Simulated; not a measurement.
# SbNiTb, PBE +U: a self-consistent calculation at fixed positions

Program: an electronic-structure code (development build), plane waves with its own PAW datasets. The cell matches entry 1537829 of the Crystallography Open Database, at 0.968 times its volume per atom.

## Input

Lengths are in Å, energies in eV and positions fractional. Keys for the starting density, mixing and convergence are left out.

```yaml
crystal:
  lattice:
    - [0.0, 3.12884469, 3.12884469]
    - [3.12884469, 0.0, 3.12884469]
    - [3.12884469, 3.12884469, 0.0]
  atoms:
    - { symbol: Sb, position: [0.0, 0.0, 0.0] }
    - { symbol: Ni, position: [0.25, 0.25, 0.25] }
    - { symbol: Tb, position: [0.5, 0.5, 0.5] }
kpoints:
  mp_grid: { grid: [5, 5, 5], shift: [0.0, 0.0, 0.0] }
magnetization:
  spin_polarized: true
scf:
  occupations: { method: fermi_dirac }
hamiltonian:
  pseudopotentials: { kind: paw }
  xc: pbe
  hubbard:
    projectors: all-electron-ortho-atomic
    sites:
      - { species: Ni, l: d, u_eff: 2.11 }
      - { species: Tb, l: f, u_eff: 7.29 }
basis:
  ecutwfc: 420
```

## Result

- Free energy: -22269.1188 eV per cell, -7423.0396 eV per atom (its zero depends on the PAW datasets)
- Energy extrapolated to zero smearing: -22269.1145 eV per cell
- Valence electrons: 52
- k-points at the start of the run: 63 (the crystal's symmetry wasn't imposed)
- Spin: collinear
- Total spin moment of the cell: about 6.0 μB

Electrons near each atom are the smooth valence density's integral over a sphere (radii in Å: Sb 1.40, Ni 1.38, Tb 1.40). The spheres may overlap, only waves up to 11 Å⁻¹ are summed, and the values aren't ionic charges. The spin moments are the program's own, from other spheres that don't overlap.

| Atom | Electrons | Spin moment, μB |
|---|---|---|
| Sb 1 | 13.33 | -0.03 |
| Ni 2 | 17.95 | -0.09 |
| Tb 3 | 16.90 | 6.03 |

Long-wave Fourier components of the smooth valence density, as its integral over the cell times exp(-iG·r), in electrons:

| h k l | d, Å | Re | Im |
|---|---|---|---|
| 0 0 1 | 3.613 | -2.86 | -14.8 |
| 0 1 0 | 3.613 | -2.86 | -14.8 |
| 1 0 0 | 3.613 | -2.86 | -14.8 |
| 1 1 1 | 3.613 | -2.86 | 14.8 |
| 0 1 1 | 3.129 | 7.10 | 0.00 |
| 1 0 1 | 3.129 | 7.10 | 0.00 |
| 1 1 0 | 3.129 | 7.10 | 0.00 |
| 1 2 1 | 2.212 | 26.5 | 0.00 |
| 2 1 1 | 2.212 | 26.5 | 0.00 |
| 0 1 -1 | 2.212 | 26.5 | 0.00 |
| 1 0 -1 | 2.212 | 26.5 | 0.00 |
| 1 1 2 | 2.212 | 26.5 | 0.00 |
| 1 -1 0 | 2.212 | 26.5 | 0.00 |
| 1 1 -1 | 1.887 | -1.55 | -9.91 |

This state isn't known to be the ground state. An open f shell has many self-consistent states, and a run often ends in a higher one.
